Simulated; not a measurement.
# F11Bi2Ag, PBE: a self-consistent calculation at fixed positions

Program: an electronic-structure code (development build), plane waves with its own PAW datasets. The cell is a crystal's, with a point defect. It was generated, and needn't be a real material.

## Input

Lengths are in Å, energies in eV and positions fractional. Keys for the starting density, mixing and convergence are left out.

```yaml
crystal:
  lattice:
    - [5.171413, 0.069546, 0.099876]
    - [2.397177, 5.260074, -0.03063]
    - [0.36114, 2.242177, 8.687912]
  atoms:
    - { symbol: F, position: [0.331827, 0.226392, 0.223876] }
    - { symbol: F, position: [0.675813, 0.766686, 0.779304] }
    - { symbol: F, position: [0.130579, 0.786031, 0.291229] }
    - { symbol: F, position: [0.930296, 0.216862, 0.722611] }
    - { symbol: F, position: [0.682072, 0.764171, 0.129359] }
    - { symbol: F, position: [0.283539, 0.246827, 0.872825] }
    - { symbol: F, position: [0.79046, 0.233789, 0.373974] }
    - { symbol: Bi, position: [0.716645, 0.018168, 0.224048] }
    - { symbol: Bi, position: [0.297561, 0.991262, 0.771032] }
    - { symbol: F, position: [0.701104, 0.788672, 0.418296] }
    - { symbol: F, position: [0.316365, 0.215248, 0.577491] }
    - { symbol: F, position: [0.804052, 0.233854, 0.056951] }
    - { symbol: F, position: [0.219404, 0.742952, 0.948105] }
    - { symbol: Ag, position: [0.498934, 0.491077, 0.500665] }
kpoints:
  mp_grid: { grid: [4, 4, 2], shift: [0.5, 0.5, 0.5] }
magnetization:
  spin_polarized: false
scf:
  occupations: { method: fermi_dirac }
hamiltonian:
  pseudopotentials: { kind: paw }
  xc: pbe
total_charge: 2
basis:
  ecutwfc: 420
```

## Result

- Free energy: -41267.6369 eV per cell, -2947.6883 eV per atom (its zero depends on the PAW datasets)
- Energy extrapolated to zero smearing: -41267.4294 eV per cell
- Valence electrons: 124
- k-points at the start of the run: 16
- Spin: not polarised

Electrons near each atom are the smooth valence density's integral over a sphere (radii in Å: F 0.96, Bi 1.40, Ag 1.40). The spheres may overlap, only waves up to 11 Å⁻¹ are summed, and the values aren't ionic charges.

| Atom | Electrons |
|---|---|
| F 1 | 6.71 |
| F 2 | 6.70 |
| F 3 | 6.60 |
| F 4 | 6.76 |
| F 5 | 6.61 |
| F 6 | 6.68 |
| F 7 | 6.58 |
| Bi 8 | 13.68 |
| Bi 9 | 13.94 |
| F 10 | 6.67 |
| F 11 | 6.72 |
| F 12 | 6.65 |
| F 13 | 6.55 |
| Ag 14 | 17.52 |

Long-wave Fourier components of the smooth valence density, as its integral over the cell times exp(-iG·r), in electrons:

| h k l | d, Å | Re | Im |
|---|---|---|---|
| 0 0 1 | 8.711 | -8.62 | -5.16 |
| 0 1 0 | 5.081 | 15.3 | -8.13 |
| 0 1 1 | 4.922 | 20.7 | 3.46 |
| 1 0 0 | 4.673 | -20.2 | 4.09 |
| 1 1 0 | 4.530 | 2.86 | -1.63 |
| 0 0 2 | 4.356 | -11.7 | 6.73 |
| 1 1 1 | 4.323 | 17.4 | -8.72 |
| 1 0 -1 | 4.198 | -9.38 | -3.81 |
| 1 0 1 | 4.043 | 37.0 | -3.70 |
| 0 1 -1 | 3.999 | 10.6 | 6.19 |
| 0 1 2 | 3.774 | -43.0 | -0.30 |
| 1 1 -1 | 3.771 | -34.5 | 5.84 |
| 1 1 2 | 3.438 | 22.6 | 8.90 |
| 1 0 -2 | 3.261 | -19.4 | -2.08 |

This state isn't known to be the ground state.
